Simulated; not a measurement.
# GeSrP2O8, r2SCAN: a self-consistent calculation at fixed positions

Program: an electronic-structure code (development build), plane waves with its own PAW datasets. The cell is a crystal's, with a point defect. It was generated, and needn't be a real material.

## Input

Lengths are in Å, energies in eV and positions fractional. Keys for the starting density, mixing and convergence are left out.

```yaml
crystal:
  lattice:
    - [3.916538, 2.432467, -0.017823]
    - [3.942723, -2.473091, 0.02864]
    - [0.510605, 0.064525, -7.290681]
  atoms:
    - { symbol: Ge, position: [0.989418, 0.012688, 0.994494] }
    - { symbol: Sr, position: [0.985605, 0.003926, 0.5086] }
    - { symbol: P, position: [0.358756, 0.372406, 0.803062] }
    - { symbol: O, position: [0.642136, 0.625663, 0.208556] }
    - { symbol: O, position: [0.227511, 0.238479, 0.954125] }
    - { symbol: O, position: [0.767645, 0.765843, 0.04617] }
    - { symbol: O, position: [0.295128, 0.319054, 0.610779] }
    - { symbol: O, position: [0.701203, 0.685165, 0.400744] }
    - { symbol: P, position: [0.746505, 0.227164, 0.805246] }
    - { symbol: O, position: [0.769091, 0.266816, 0.182858] }
    - { symbol: O, position: [0.269266, 0.762087, 0.182832] }
    - { symbol: O, position: [0.224394, 0.727893, 0.813028] }
kpoints:
  mp_grid: { grid: [4, 4, 3], shift: [0.5, 0.5, 0.5] }
magnetization:
  spin_polarized: false
scf:
  occupations: { method: fermi_dirac }
  lower_state_search: "off"
hamiltonian:
  pseudopotentials: { kind: paw }
  xc: r2scan
basis:
  ecutwfc: 500
```

## Result

- Free energy: -13902.5529 eV per cell, -1158.5461 eV per atom (its zero depends on the PAW datasets)
- Energy extrapolated to zero smearing: -13902.5130 eV per cell
- Valence electrons: 82
- k-points at the start of the run: 24
- Spin: not polarised

Electrons near each atom are the smooth valence density's integral over a sphere (radii in Å: Ge 1.40, Sr 1.40, P 1.39, O 0.95). The spheres may overlap, only waves up to 11 Å⁻¹ are summed, and the values aren't ionic charges.

| Atom | Electrons |
|---|---|
| Ge 1 | 15.36 |
| Sr 2 | 8.16 |
| P 3 | 10.43 |
| O 4 | 5.64 |
| O 5 | 6.09 |
| O 6 | 5.65 |
| O 7 | 5.92 |
| O 8 | 5.55 |
| P 9 | 6.52 |
| O 10 | 5.71 |
| O 11 | 5.62 |
| O 12 | 6.06 |

Long-wave Fourier components of the smooth valence density, as the integral over the cell of the density times exp(-iG·r), in electrons:

| h k l | d, Å | Re | Im |
|---|---|---|---|
| 0 0 1 | 7.290 | 17.4 | -1.41 |
| 0 1 0 | 4.180 | 8.40 | 2.09 |
| 1 0 0 | 4.136 | 11.6 | 0.58 |
| 1 1 0 | 3.920 | 16.0 | -1.72 |
| 1 0 1 | 3.681 | 22.7 | 2.00 |
| 0 1 1 | 3.659 | 18.2 | 2.09 |
| 0 0 2 | 3.645 | 9.14 | -2.91 |
| 0 1 -1 | 3.595 | -3.57 | -1.56 |
| 1 1 1 | 3.556 | -5.37 | -2.14 |
| 1 0 -1 | 3.520 | -7.93 | -3.18 |
| 1 1 -1 | 3.358 | 20.3 | 0.35 |
| 1 0 2 | 2.808 | 16.6 | 2.83 |
| 0 1 2 | 2.776 | 13.3 | -2.65 |
| 1 1 2 | 2.766 | -3.10 | 0.25 |

This state isn't known to be the ground state.
